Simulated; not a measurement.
# Mn12Th, a composed functional: a self-consistent calculation at fixed positions

Program: an electronic-structure code (development build), plane waves with its own PAW datasets. The cell is strained, with displaced atoms. It was generated, and needn't be a real material.

## Input

Lengths are in Å, energies in eV and positions fractional. Keys for the starting density, mixing and convergence are left out.

```yaml
crystal:
  lattice:
    - [-0.001978, -0.00445, 4.916015]
    - [4.345079, -4.346291, 2.46019]
    - [4.339209, 4.338442, -2.463682]
  atoms:
    - { symbol: Mn, position: [0.500537, 0.780566, 0.816531] }
    - { symbol: Mn, position: [0.229726, 0.251945, 0.788088] }
    - { symbol: Mn, position: [0.526996, 0.203276, 0.20445] }
    - { symbol: Mn, position: [0.681346, 0.794809, 0.228803] }
    - { symbol: Th, position: [0.042565, 0.973107, 0.006699] }
    - { symbol: Mn, position: [0.488944, 0.014779, 0.501314] }
    - { symbol: Mn, position: [0.542901, 0.483166, 0.008012] }
    - { symbol: Mn, position: [0.022289, 0.023984, 0.486103] }
    - { symbol: Mn, position: [0.010527, 0.484965, 0.992686] }
    - { symbol: Mn, position: [0.024127, 0.352683, 0.36338] }
    - { symbol: Mn, position: [0.409653, 0.633612, 0.379923] }
    - { symbol: Mn, position: [0.011508, 0.670824, 0.651036] }
    - { symbol: Mn, position: [0.596857, 0.388993, 0.619922] }
kpoints:
  mp_grid: { grid: [4, 3, 3], shift: [0.0, 0.0, 0.5] }
magnetization:
  spin_polarized: false
scf:
  occupations: { method: fermi_dirac }
  lower_state_search: "off"
hamiltonian:
  pseudopotentials: { kind: paw }
  xc: { exchange: slater, correlation: vwn5 }
basis:
  ecutwfc: 420
```

## Result

- Free energy: -58966.5799 eV per cell, -4535.8908 eV per atom (its zero depends on the PAW datasets)
- Energy extrapolated to zero smearing: -58966.1720 eV per cell
- Valence electrons: 192
- k-points at the start of the run: 19
- Spin: not polarised

Electrons near each atom are the smooth valence density's integral over a sphere (radii in Å: Mn 1.40, Th 1.40). The spheres may overlap, only waves up to 11 Å⁻¹ are summed, and the values aren't ionic charges.

| Atom | Electrons |
|---|---|
| Mn 1 | 14.74 |
| Mn 2 | 14.86 |
| Mn 3 | 14.76 |
| Mn 4 | 14.81 |
| Th 5 | 8.67 |
| Mn 6 | 14.88 |
| Mn 7 | 14.92 |
| Mn 8 | 14.89 |
| Mn 9 | 14.96 |
| Mn 10 | 14.58 |
| Mn 11 | 14.70 |
| Mn 12 | 14.51 |
| Mn 13 | 14.70 |

Long-wave Fourier components of the smooth valence density, as its integral over the cell times exp(-iG·r), in electrons:

| h k l | d, Å | Re | Im |
|---|---|---|---|
| 0 1 0 | 6.145 | -15.3 | -2.23 |
| 0 0 1 | 6.134 | -13.3 | -1.65 |
| 0 1 1 | 4.342 | -22.3 | -4.95 |
| 0 1 -1 | 4.340 | -15.5 | 7.21 |
| 1 1 -1 | 4.281 | -11.1 | -0.83 |
| 1 0 -1 | 4.280 | -17.0 | -3.89 |
| 1 1 0 | 4.277 | -12.2 | -9.08 |
| 1 0 0 | 4.274 | -17.5 | -3.15 |
| 0 2 0 | 3.072 | -1.08 | 5.68 |
| 0 0 2 | 3.067 | 6.90 | 5.95 |
| 1 2 -1 | 3.050 | 11.6 | 8.89 |
| 1 2 0 | 3.049 | 0.05 | 3.25 |
| 1 -1 -1 | 3.049 | -7.36 | -3.21 |
| 1 1 -2 | 3.048 | -5.16 | 0.45 |

This state isn't known to be the ground state.
